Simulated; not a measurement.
# IrAs, a composed functional: a self-consistent calculation at fixed positions

Program: an electronic-structure code (development build), plane waves with its own PAW datasets. The cell is a known structure type with other elements put in, at an estimated volume. It was generated, and needn't be a real material.

## Input

Lengths are in Å, energies in eV and positions fractional. Keys for the starting density, mixing and convergence are left out.

```yaml
crystal:
  lattice:
    - [3.280476, 0.0, 0.0]
    - [0.0, 3.280476, 0.0]
    - [0.0, 0.0, 3.280476]
  atoms:
    - { symbol: Ir, position: [0.5, 0.5, 0.5] }
    - { symbol: As, position: [0.0, 0.0, 0.0] }
kpoints:
  mp_grid: { grid: [6, 6, 6], shift: [0.0, 0.0, 0.0] }
magnetization:
  spin_polarized: false
scf:
  occupations: { method: fermi_dirac }
  lower_state_search: "off"
hamiltonian:
  pseudopotentials: { kind: paw }
  xc: { exchange: { pbe: 0.46, rpw86: 0.54 }, correlation: pbesol }
basis:
  ecutwfc: 420
```

## Result

- Free energy: -16871.0340 eV per cell, -8435.5170 eV per atom (its zero depends on the PAW datasets)
- Energy extrapolated to zero smearing: -16870.9896 eV per cell
- Valence electrons: 32
- k-points at the start of the run: 20
- Spin: not polarised

Electrons near each atom are the smooth valence density's integral over a sphere (radii in Å: Ir 1.40, As 1.40). The spheres may overlap, only waves up to 11 Å⁻¹ are summed, and the values aren't ionic charges.

| Atom | Electrons |
|---|---|
| Ir 1 | 15.73 |
| As 2 | 13.89 |

Long-wave Fourier components of the smooth valence density, as its integral over the cell times exp(-iG·r), in electrons:

| h k l | d, Å | Re | Im |
|---|---|---|---|
| 0 0 1 | 3.280 | -0.23 | 0.00 |
| 0 1 0 | 3.280 | -0.23 | 0.00 |
| 1 0 0 | 3.280 | -0.23 | 0.00 |
| 0 1 1 | 2.320 | 15.5 | 0.00 |
| 0 1 -1 | 2.320 | 15.5 | 0.00 |
| 1 0 1 | 2.320 | 15.5 | 0.00 |
| 1 0 -1 | 2.320 | 15.5 | 0.00 |
| 1 1 0 | 2.320 | 15.5 | 0.00 |
| 1 -1 0 | 2.320 | 15.5 | 0.00 |
| 1 1 1 | 1.894 | 1.64 | 0.00 |
| 1 1 -1 | 1.894 | 1.64 | 0.00 |
| 1 -1 1 | 1.894 | 1.64 | 0.00 |
| 1 -1 -1 | 1.894 | 1.64 | 0.00 |
| 0 0 2 | 1.640 | 9.42 | 0.00 |

This state isn't known to be the ground state.
